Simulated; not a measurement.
# C4Pt2Rb4, a composed functional: a self-consistent calculation at fixed positions

Program: an electronic-structure code (development build), plane waves with its own PAW datasets. The cell is strained, with displaced atoms. It was generated, and needn't be a real material.

## Input

Lengths are in Å, energies in eV and positions fractional. Keys for the starting density, mixing and convergence are left out.

```yaml
crystal:
  lattice:
    - [5.395884, 0.051274, -0.0217]
    - [-2.674655, 4.736965, 5.310631]
    - [2.632421, -4.722639, 5.276181]
  atoms:
    - { symbol: C, position: [0.009856, 0.185072, 0.189345] }
    - { symbol: C, position: [0.005762, 0.692344, 0.689181] }
    - { symbol: C, position: [0.998516, 0.305907, 0.315052] }
    - { symbol: C, position: [0.000867, 0.808746, 0.812763] }
    - { symbol: Pt, position: [0.0001, 0.002448, 0.995623] }
    - { symbol: Pt, position: [0.988328, 0.494898, 0.501146] }
    - { symbol: Rb, position: [0.324174, 0.968665, 0.310233] }
    - { symbol: Rb, position: [0.332564, 0.467437, 0.807384] }
    - { symbol: Rb, position: [0.658536, 0.526034, 0.194801] }
    - { symbol: Rb, position: [0.659118, 0.025455, 0.696359] }
kpoints:
  mp_grid: { grid: [4, 3, 3], shift: [0.5, 0.5, 0.0] }
magnetization:
  spin_polarized: false
scf:
  occupations: { method: fermi_dirac }
  lower_state_search: "off"
hamiltonian:
  pseudopotentials: { kind: paw }
  xc: { exchange: { b88: 0.31, rpbe: 0.69 }, correlation: lda }
basis:
  ecutwfc: 420
```

## Result

- Free energy: -39577.1520 eV per cell, -3957.7152 eV per atom (its zero depends on the PAW datasets)
- Energy extrapolated to zero smearing: -39577.1518 eV per cell
- Valence electrons: 88
- k-points at the start of the run: 18
- Spin: not polarised

Electrons near each atom are the smooth valence density's integral over a sphere (radii in Å: C 1.06, Pt 1.40, Rb 1.40). The spheres may overlap, only waves up to 11 Å⁻¹ are summed, and the values aren't ionic charges.

| Atom | Electrons |
|---|---|
| C 1 | 4.25 |
| C 2 | 4.30 |
| C 3 | 4.25 |
| C 4 | 4.33 |
| Pt 5 | 17.27 |
| Pt 6 | 17.23 |
| Rb 7 | 7.48 |
| Rb 8 | 7.49 |
| Rb 9 | 7.48 |
| Rb 10 | 7.49 |

Long-wave Fourier components of the smooth valence density, as its integral over the cell times exp(-iG·r), in electrons:

| h k l | d, Å | Re | Im |
|---|---|---|---|
| 0 1 0 | 7.084 | 0.24 | -0.78 |
| 0 0 1 | 7.065 | -0.12 | 0.68 |
| 0 1 1 | 5.293 | 16.1 | 0.51 |
| 1 -1 0 | 4.823 | 0.56 | -0.71 |
| 1 0 1 | 4.791 | -0.29 | -0.70 |
| 0 1 -1 | 4.755 | 29.9 | -0.19 |
| 1 0 0 | 4.731 | 29.9 | 0.25 |
| 1 -1 1 | 4.655 | 30.4 | 0.43 |
| 0 2 0 | 3.542 | 35.8 | 0.95 |
| 1 -1 -1 | 3.537 | 36.1 | 1.31 |
| 0 0 2 | 3.532 | 1.75 | 1.08 |
| 1 1 1 | 3.518 | 1.34 | 0.84 |
| 1 -2 0 | 3.510 | 1.23 | 0.86 |
| 1 0 2 | 3.481 | 35.6 | 1.99 |

This state isn't known to be the ground state.
